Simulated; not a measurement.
# Ba2ZnN2, PBE: a self-consistent calculation at fixed positions

Program: an electronic-structure code (development build), plane waves with its own PAW datasets. The cell is strained, with displaced atoms. It was generated, and needn't be a real material.

## Input

Lengths are in Å, energies in eV and positions fractional. Keys for the starting density, mixing and convergence are left out.

```yaml
crystal:
  lattice:
    - [0.004555, 4.206707, 0.061969]
    - [4.060555, 0.004555, 0.057557]
    - [1.942068, 2.008208, -6.74457]
  atoms:
    - { symbol: Ba, position: [0.335285, 0.361203, 0.309334] }
    - { symbol: Ba, position: [0.672234, 0.658366, 0.683504] }
    - { symbol: Zn, position: [0.01626, 0.977111, 0.987698] }
    - { symbol: "N", position: [0.138334, 0.161299, 0.710238] }
    - { symbol: "N", position: [0.837971, 0.860793, 0.29207] }
kpoints:
  mp_grid: { grid: [5, 5, 3], shift: [0.5, 0.0, 0.0] }
magnetization:
  spin_polarized: false
scf:
  occupations: { method: fermi_dirac }
  lower_state_search: "off"
hamiltonian:
  pseudopotentials: { kind: paw }
  xc: pbe
basis:
  ecutwfc: 420
```

## Result

- Free energy: -15987.9554 eV per cell, -3197.5911 eV per atom (its zero depends on the PAW datasets)
- Energy extrapolated to zero smearing: -15987.9508 eV per cell
- Valence electrons: 42
- k-points at the start of the run: 38
- Spin: not polarised

Electrons near each atom are the smooth valence density's integral over a sphere (radii in Å: Ba 1.40, Zn 1.40, N 1.02). The spheres may overlap, only waves up to 11 Å⁻¹ are summed, and the values aren't ionic charges.

| Atom | Electrons |
|---|---|
| Ba 1 | 7.41 |
| Ba 2 | 7.41 |
| Zn 3 | 11.49 |
| N 4 | 4.67 |
| N 5 | 4.61 |

Long-wave Fourier components of the smooth valence density, as its integral over the cell times exp(-iG·r), in electrons:

| h k l | d, Å | Re | Im |
|---|---|---|---|
| 0 0 1 | 6.800 | 2.43 | 0.71 |
| 1 0 0 | 4.051 | 9.43 | -0.48 |
| 1 0 1 | 3.985 | 8.57 | 0.12 |
| 0 1 0 | 3.919 | 8.30 | 1.40 |
| 0 1 1 | 3.861 | 9.39 | 1.87 |
| 0 0 2 | 3.400 | -4.21 | 1.22 |
| 1 0 -1 | 3.129 | 9.09 | -2.42 |
| 0 1 -1 | 3.066 | 8.80 | 0.39 |
| 1 0 2 | 3.039 | 8.85 | 0.21 |
| 0 1 2 | 2.984 | 8.50 | 2.88 |
| 1 1 1 | 2.923 | 21.5 | 0.57 |
| 1 -1 0 | 2.918 | 21.2 | -0.80 |
| 1 1 0 | 2.725 | 3.59 | 0.49 |
| 1 -1 -1 | 2.682 | 3.12 | -2.78 |

This state isn't known to be the ground state.
